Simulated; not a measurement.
# Ag2YIn, r2SCAN: a self-consistent calculation at fixed positions

Program: an electronic-structure code (development build), plane waves with its own PAW datasets. The cell matches entry 1509655 of the Crystallography Open Database, at 1.043 times its volume per atom.

## Input

Lengths are in Å, energies in eV and positions fractional. Keys for the starting density, mixing and convergence are left out.

```yaml
crystal:
  lattice:
    - [0.0, 3.50585351, 3.50585351]
    - [3.50585351, 0.0, 3.50585351]
    - [3.50585351, 3.50585351, 0.0]
  atoms:
    - { symbol: Ag, position: [0.25, 0.25, 0.25] }
    - { symbol: Ag, position: [0.75, 0.75, 0.75] }
    - { symbol: "Y", position: [0.5, 0.5, 0.5] }
    - { symbol: In, position: [0.0, 0.0, 0.0] }
kpoints:
  mp_grid: { grid: [5, 5, 5], shift: [0.0, 0.0, 0.0] }
magnetization:
  spin_polarized: false
scf:
  occupations: { method: fermi_dirac, width: 0.0437 }
  lower_state_search: "off"
hamiltonian:
  pseudopotentials: { kind: paw }
  xc: r2scan
basis:
  ecutwfc: 500
```

## Result

- Free energy: -24681.0738 eV per cell, -6170.2684 eV per atom (its zero depends on the PAW datasets)
- Energy extrapolated to zero smearing: -24681.0672 eV per cell
- Valence electrons: 62
- k-points at the start of the run: 10
- Spin: not polarised

Electrons near each atom are the smooth valence density's integral over a sphere (radii in Å: Ag 1.40, Y 1.40, In 1.40). The spheres may overlap, only waves up to 11 Å⁻¹ are summed, and the values aren't ionic charges.

| Atom | Electrons |
|---|---|
| Ag 1 | 18.13 |
| Ag 2 | 18.13 |
| Y 3 | 8.82 |
| In 4 | 11.46 |

Long-wave Fourier components of the smooth valence density, as the integral over the cell of the density times exp(-iG·r), in electrons:

| h k l | d, Å | Re | Im |
|---|---|---|---|
| 0 1 0 | 4.048 | 2.50 | 0.00 |
| 1 0 0 | 4.048 | 2.50 | 0.00 |
| 0 0 1 | 4.048 | 2.50 | 0.00 |
| 1 1 1 | 4.048 | 2.50 | 0.00 |
| 1 1 0 | 3.506 | -13.3 | 0.00 |
| 0 1 1 | 3.506 | -13.3 | 0.00 |
| 1 0 1 | 3.506 | -13.3 | 0.00 |
| 1 -1 0 | 2.479 | 31.7 | 0.00 |
| 0 1 -1 | 2.479 | 31.7 | 0.00 |
| 1 0 -1 | 2.479 | 31.7 | 0.00 |
| 1 2 1 | 2.479 | 31.7 | 0.00 |
| 2 1 1 | 2.479 | 31.7 | 0.00 |
| 1 1 2 | 2.479 | 31.7 | 0.00 |
| 0 2 1 | 2.114 | 1.93 | 0.00 |

This state isn't known to be the ground state.
